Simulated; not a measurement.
# Ni2P, PBE with spin-orbit coupling: a self-consistent calculation at fixed positions

Program: an electronic-structure code (development build), plane waves with its own PAW datasets. The cell is a known structure type with other elements put in, at an estimated volume, with no exact symmetry. It was generated, and needn't be a real material.

## Input

Lengths are in Å, energies in eV and positions fractional. Keys for the starting density, mixing and convergence are left out.

```yaml
crystal:
  lattice:
    - [-6.0e-06, 2.59731, 2.597601]
    - [2.5977, -0.000372, 2.597967]
    - [2.59756, 2.597536, -0.000232]
  atoms:
    - { symbol: Ni, position: [0.199765, 0.22346, 0.268221], spin: 1.6, spin_axis: [0.0, 0.0, 1.0] }
    - { symbol: Ni, position: [0.743666, 0.701002, 0.767574], spin: 1.6, spin_axis: [0.84732, 0.0, -0.53108] }
    - { symbol: P, position: [0.989934, 0.009997, 0.016336] }
kpoints:
  mp_grid: { grid: [6, 6, 6], shift: [0.0, 0.0, 0.0] }
magnetization:
  noncollinear: true
  spin_orbit: true
scf:
  occupations: { method: fermi_dirac, width: 0.0416 }
hamiltonian:
  pseudopotentials: { kind: paw_fr }
  xc: pbe
basis:
  ecutwfc: 420
```

## Result

The moments were held by a constraint that the input above leaves out: spin_locking {"lock_directions": true}.

- Free energy: -12436.8592 eV per cell, -4145.6197 eV per atom (its zero depends on the PAW datasets)
- Energy extrapolated to zero smearing: -12436.8533 eV per cell
- Valence electrons: 41
- k-points at the start of the run: 216
- Spin: spinor wavefunctions, with every site's spin moment under 0.01 μB

Electrons near each atom are the smooth valence density's integral over a sphere (radii in Å: Ni 1.38, P 1.39). The spheres may overlap, only waves up to 11 Å⁻¹ are summed, and the values aren't ionic charges.

| Atom | Electrons |
|---|---|
| Ni 1 | 18.27 |
| Ni 2 | 18.25 |
| P 3 | 5.66 |

Long-wave Fourier components of the smooth valence density, as its integral over the cell times exp(-iG·r), in electrons:

| h k l | d, Å | Re | Im |
|---|---|---|---|
| 0 1 0 | 3.000 | -0.14 | -0.58 |
| 0 0 1 | 3.000 | 1.69 | -0.17 |
| 1 0 0 | 2.999 | 5.46 | 0.77 |
| 1 1 1 | 2.999 | 0.02 | -0.74 |
| 1 1 0 | 2.598 | -21.8 | -10.2 |
| 0 1 1 | 2.598 | -23.7 | -3.39 |
| 1 0 1 | 2.598 | -23.7 | -1.69 |
| 0 1 -1 | 1.837 | 18.3 | 6.63 |
| 1 2 1 | 1.837 | 16.7 | 9.95 |
| 1 0 -1 | 1.837 | 18.5 | 5.52 |
| 1 -1 0 | 1.837 | 19.1 | -1.12 |
| 1 1 2 | 1.837 | 19.1 | 3.63 |
| 2 1 1 | 1.837 | 16.9 | 8.76 |
| 1 2 0 | 1.567 | -0.17 | -0.03 |
